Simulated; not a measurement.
# Cu2Ru4S8, r2SCAN: a self-consistent calculation at fixed positions

Program: an electronic-structure code (development build), plane waves with its own PAW datasets. The cell is a known structure type with other elements put in, then strained and with its atoms displaced. It was generated, and needn't be a real material.

## Input

Lengths are in Å, energies in eV and positions fractional. Keys for the starting density, mixing and convergence are left out.

```yaml
crystal:
  lattice:
    - [-0.104633, 4.790246, 4.759416]
    - [4.963254, -0.176382, 4.831165]
    - [4.82755, 4.726289, -0.040677]
  atoms:
    - { symbol: Cu, position: [0.979563, 0.013007, 0.965153] }
    - { symbol: Cu, position: [0.229977, 0.230739, 0.26952] }
    - { symbol: Ru, position: [0.658182, 0.616681, 0.602748] }
    - { symbol: Ru, position: [0.134207, 0.63997, 0.620535] }
    - { symbol: Ru, position: [0.635367, 0.603819, 0.152943] }
    - { symbol: Ru, position: [0.622083, 0.122632, 0.614031] }
    - { symbol: S, position: [0.394966, 0.377418, 0.37802] }
    - { symbol: S, position: [0.386387, 0.836124, 0.879413] }
    - { symbol: S, position: [0.353234, 0.388015, 0.862734] }
    - { symbol: S, position: [0.872943, 0.411097, 0.829561] }
    - { symbol: S, position: [0.859314, 0.382677, 0.371797] }
    - { symbol: S, position: [0.852094, 0.846479, 0.90653] }
    - { symbol: S, position: [0.34751, 0.860438, 0.388695] }
    - { symbol: S, position: [0.853631, 0.894823, 0.408773] }
kpoints:
  mp_grid: { grid: [3, 3, 3], shift: [0.0, 0.5, 0.5] }
magnetization:
  spin_polarized: false
scf:
  occupations: { method: fermi_dirac }
  lower_state_search: "off"
hamiltonian:
  pseudopotentials: { kind: paw }
  xc: r2scan
basis:
  ecutwfc: 500
```

## Result

- Free energy: -44075.5974 eV per cell, -3148.2570 eV per atom (its zero depends on the PAW datasets)
- Energy extrapolated to zero smearing: -44075.4308 eV per cell
- Valence electrons: 150
- k-points at the start of the run: 14
- Spin: not polarised

Electrons near each atom are the smooth valence density's integral over a sphere (radii in Å: Cu 1.40, Ru 1.40, S 1.32). The spheres may overlap, only waves up to 11 Å⁻¹ are summed, and the values aren't ionic charges.

| Atom | Electrons |
|---|---|
| Cu 1 | 18.97 |
| Cu 2 | 19.09 |
| Ru 3 | 15.50 |
| Ru 4 | 15.67 |
| Ru 5 | 15.62 |
| Ru 6 | 15.45 |
| S 7 | 5.64 |
| S 8 | 5.37 |
| S 9 | 5.49 |
| S 10 | 5.67 |
| S 11 | 5.87 |
| S 12 | 5.82 |
| S 13 | 5.76 |
| S 14 | 5.69 |

Long-wave Fourier components of the smooth valence density, as its integral over the cell times exp(-iG·r), in electrons:

| h k l | d, Å | Re | Im |
|---|---|---|---|
| 0 1 0 | 5.769 | -3.13 | 2.26 |
| 1 0 0 | 5.655 | 1.35 | 6.90 |
| 0 0 1 | 5.562 | -9.86 | 3.20 |
| 1 1 1 | 5.498 | -7.61 | 1.75 |
| 0 1 1 | 4.943 | -0.86 | 2.76 |
| 1 0 1 | 4.841 | 2.57 | 5.26 |
| 1 1 0 | 4.815 | 0.99 | -3.20 |
| 1 -1 0 | 3.547 | 30.2 | -1.60 |
| 1 2 1 | 3.458 | 29.8 | 2.50 |
| 0 1 -1 | 3.454 | 30.2 | -2.73 |
| 1 0 -1 | 3.439 | 29.4 | -2.79 |
| 1 1 2 | 3.377 | 29.2 | 13.1 |
| 2 1 1 | 3.375 | 29.0 | 14.7 |
| 0 2 1 | 3.020 | 24.1 | 27.8 |

This state isn't known to be the ground state.
